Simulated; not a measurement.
# O6Bi6Te, a composed functional: a self-consistent calculation at fixed positions

Program: an electronic-structure code (development build), plane waves with its own PAW datasets. The cell is a known structure type with other elements put in, at an estimated volume. It was generated, and needn't be a real material.

## Input

Lengths are in Å, energies in eV and positions fractional. Keys for the starting density, mixing and convergence are left out.

```yaml
crystal:
  lattice:
    - [4.82218, 2.784091, 3.139964]
    - [-4.82218, 2.784091, 3.139964]
    - [0.0, -5.568172, 3.139964]
  atoms:
    - { symbol: O, position: [0.28648, 0.95303, 0.11821] }
    - { symbol: O, position: [0.11821, 0.28648, 0.95303] }
    - { symbol: O, position: [0.95303, 0.11821, 0.28648] }
    - { symbol: O, position: [0.71352, 0.04697, 0.88179] }
    - { symbol: O, position: [0.88179, 0.71352, 0.04697] }
    - { symbol: O, position: [0.04697, 0.88179, 0.71352] }
    - { symbol: Bi, position: [0.15165, 0.28572, 0.57163] }
    - { symbol: Bi, position: [0.57163, 0.15165, 0.28572] }
    - { symbol: Bi, position: [0.28572, 0.57163, 0.15165] }
    - { symbol: Bi, position: [0.84835, 0.71428, 0.42837] }
    - { symbol: Bi, position: [0.42837, 0.84835, 0.71428] }
    - { symbol: Bi, position: [0.71428, 0.42837, 0.84835] }
    - { symbol: Te, position: [0.0, 0.0, 0.0] }
kpoints:
  mp_grid: { grid: [3, 3, 3], shift: [0.5, 0.5, 0.5] }
magnetization:
  spin_polarized: false
scf:
  occupations: { method: gaussian, width: 0.0655 }
  lower_state_search: "off"
hamiltonian:
  pseudopotentials: { kind: paw }
  xc: { exchange: r2scan, correlation: pbe }
basis:
  ecutwfc: 500
```

## Result

- Free energy: -84852.1264 eV per cell, -6527.0866 eV per atom (its zero depends on the PAW datasets)
- Energy extrapolated to zero smearing: -84852.1194 eV per cell
- Valence electrons: 142
- k-points at the start of the run: 6
- Spin: not polarised

Electrons near each atom are the smooth valence density's integral over a sphere (radii in Å: O 0.95, Bi 1.40, Te 1.40). The spheres may overlap, only waves up to 11 Å⁻¹ are summed, and the values aren't ionic charges.

| Atom | Electrons |
|---|---|
| O 1 | 5.79 |
| O 2 | 5.79 |
| O 3 | 5.79 |
| O 4 | 5.79 |
| O 5 | 5.79 |
| O 6 | 5.79 |
| Bi 7 | 12.73 |
| Bi 8 | 12.73 |
| Bi 9 | 12.73 |
| Bi 10 | 12.73 |
| Bi 11 | 12.73 |
| Bi 12 | 12.73 |
| Te 13 | 15.01 |

Long-wave Fourier components of the smooth valence density, as its integral over the cell times exp(-iG·r), in electrons:

| h k l | d, Å | Re | Im |
|---|---|---|---|
| 0 0 1 | 6.250 | 16.3 | 0.00 |
| 0 1 0 | 6.250 | 16.3 | 0.00 |
| 1 0 0 | 6.250 | 16.3 | 0.00 |
| 0 1 -1 | 4.822 | 7.94 | 0.00 |
| 1 0 -1 | 4.822 | 7.94 | 0.00 |
| 1 -1 0 | 4.822 | 7.94 | 0.00 |
| 0 1 1 | 4.103 | 3.35 | 0.00 |
| 1 0 1 | 4.103 | 3.35 | 0.00 |
| 1 1 0 | 4.103 | 3.35 | 0.00 |
| 1 1 -1 | 3.818 | 0.47 | 0.00 |
| 1 -1 1 | 3.818 | 0.47 | 0.00 |
| 1 -1 -1 | 3.818 | 0.47 | 0.00 |
| 1 1 1 | 3.140 | 42.0 | 0.00 |
| 0 0 2 | 3.125 | -0.25 | 0.00 |

This state isn't known to be the ground state.
